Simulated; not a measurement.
# Bi2Gd2F2, r2SCAN: a self-consistent calculation at fixed positions

Program: an electronic-structure code (development build), plane waves with its own PAW datasets. The cell is a known structure type with other elements put in, then strained and with its atoms displaced. It was generated, and needn't be a real material.

## Input

Lengths are in Å, energies in eV and positions fractional. Keys for the starting density, mixing and convergence are left out.

```yaml
crystal:
  lattice:
    - [3.949098, 0.037038, -0.00081]
    - [0.037038, 3.947247, 0.026013]
    - [-0.001714, 0.055038, 8.160714]
  atoms:
    - { symbol: Bi, position: [0.007186, 0.002278, 0.998751] }
    - { symbol: Bi, position: [0.498685, 0.485204, 0.991417] }
    - { symbol: Gd, position: [0.995591, 0.500727, 0.288577] }
    - { symbol: Gd, position: [0.494662, 0.996511, 0.709605] }
    - { symbol: F, position: [0.009354, 0.486217, 0.631533] }
    - { symbol: F, position: [0.501107, 0.022948, 0.36896] }
kpoints:
  mp_grid: { grid: [5, 5, 3], shift: [0.0, 0.0, 0.5] }
magnetization:
  spin_polarized: false
scf:
  occupations: { method: fermi_dirac }
  lower_state_search: standard
hamiltonian:
  pseudopotentials: { kind: paw }
  xc: r2scan
basis:
  ecutwfc: 500
```

## Result

- Free energy: -45121.8116 eV per cell, -7520.3019 eV per atom (its zero depends on the PAW datasets)
- Energy extrapolated to zero smearing: -45121.7493 eV per cell
- Valence electrons: 80
- k-points at the start of the run: 38
- Spin: not polarised

Electrons near each atom are the smooth valence density's integral over a sphere (radii in Å: Bi 1.40, Gd 1.40, F 0.96). The spheres may overlap, only waves up to 11 Å⁻¹ are summed, and the values aren't ionic charges.

| Atom | Electrons |
|---|---|
| Bi 1 | 13.38 |
| Bi 2 | 13.36 |
| Gd 3 | 15.90 |
| Gd 4 | 15.93 |
| F 5 | 6.67 |
| F 6 | 6.67 |

Long-wave Fourier components of the smooth valence density, as its integral over the cell times exp(-iG·r), in electrons:

| h k l | d, Å | Re | Im |
|---|---|---|---|
| 0 0 1 | 8.160 | 10.0 | 0.81 |
| 0 0 2 | 4.080 | -3.51 | 1.01 |
| 1 0 0 | 3.949 | -0.02 | -0.92 |
| 0 1 0 | 3.946 | 0.01 | -2.15 |
| 0 1 1 | 3.571 | -0.45 | 14.2 |
| 1 0 -1 | 3.555 | -0.85 | 14.8 |
| 1 0 1 | 3.554 | 1.16 | -15.3 |
| 0 1 -1 | 3.534 | 0.33 | -14.3 |
| 0 1 2 | 2.856 | 0.71 | -0.58 |
| 1 0 -2 | 2.838 | 0.54 | 1.49 |
| 1 0 2 | 2.837 | -0.72 | -2.15 |
| 0 1 -2 | 2.818 | -0.24 | -1.35 |
| 1 1 0 | 2.818 | -16.0 | 0.19 |
| 1 -1 0 | 2.765 | -15.8 | -1.24 |

This state isn't known to be the ground state.
